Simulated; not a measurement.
# N5Nb4, r2SCAN: a self-consistent calculation at fixed positions

Program: an electronic-structure code (development build), plane waves with its own PAW datasets. The cell matches entry 1539323 of the Crystallography Open Database, at 1.002 times its volume per atom.

## Input

Lengths are in Å, energies in eV and positions fractional. Keys for the starting density, mixing and convergence are left out.

```yaml
crystal:
  lattice:
    - [0.0, 0.0, 4.301336]
    - [3.439167, -3.439167, 2.150668]
    - [3.439167, 3.439167, -2.150668]
  atoms:
    - { symbol: "N", position: [0.5, 0.0, 0.0] }
    - { symbol: "N", position: [0.3, 0.8, 0.4] }
    - { symbol: "N", position: [0.1, 0.6, 0.8] }
    - { symbol: "N", position: [0.7, 0.2, 0.6] }
    - { symbol: "N", position: [0.9, 0.4, 0.2] }
    - { symbol: Nb, position: [0.2, 0.2, 0.6] }
    - { symbol: Nb, position: [0.4, 0.4, 0.2] }
    - { symbol: Nb, position: [0.8, 0.8, 0.4] }
    - { symbol: Nb, position: [0.6, 0.6, 0.8] }
kpoints:
  mp_grid: { grid: [5, 4, 4], shift: [0.5, 0.0, 0.0] }
magnetization:
  spin_polarized: false
scf:
  occupations: { method: fermi_dirac }
  lower_state_search: "off"
hamiltonian:
  pseudopotentials: { kind: paw }
  xc: r2scan
basis:
  ecutwfc: 500
```

## Result

- Free energy: -20189.1161 eV per cell, -2243.2351 eV per atom (its zero depends on the PAW datasets)
- Energy extrapolated to zero smearing: -20189.0599 eV per cell
- Valence electrons: 77
- k-points at the start of the run: 42
- Spin: not polarised

Electrons near each atom are the smooth valence density's integral over a sphere (radii in Å: N 1.02, Nb 1.40). The spheres may overlap, only waves up to 11 Å⁻¹ are summed, and the values aren't ionic charges.

| Atom | Electrons |
|---|---|
| N 1 | 4.93 |
| N 2 | 5.08 |
| N 3 | 5.08 |
| N 4 | 5.08 |
| N 5 | 5.08 |
| Nb 6 | 11.72 |
| Nb 7 | 11.72 |
| Nb 8 | 11.72 |
| Nb 9 | 11.72 |

Long-wave Fourier components of the smooth valence density, as its integral over the cell times exp(-iG·r), in electrons:

| h k l | d, Å | Re | Im |
|---|---|---|---|
| 0 0 1 | 4.864 | -9.66 | 0.00 |
| 0 1 0 | 4.864 | -9.66 | 0.00 |
| 1 0 0 | 3.647 | -8.01 | 0.00 |
| 1 0 -1 | 3.647 | -8.01 | 0.00 |
| 1 1 0 | 3.647 | -8.01 | 0.00 |
| 1 1 -1 | 3.647 | -8.01 | 0.00 |
| 0 1 1 | 3.439 | -7.59 | 0.00 |
| 0 1 -1 | 3.439 | -7.59 | 0.00 |
| 1 0 1 | 2.502 | -5.28 | 0.00 |
| 1 0 -2 | 2.502 | 7.04 | 0.00 |
| 1 1 1 | 2.502 | 7.03 | 0.00 |
| 1 1 -2 | 2.502 | -5.29 | 0.00 |
| 1 2 0 | 2.502 | -5.28 | 0.00 |
| 1 2 -1 | 2.502 | 7.04 | 0.00 |

This state isn't known to be the ground state.
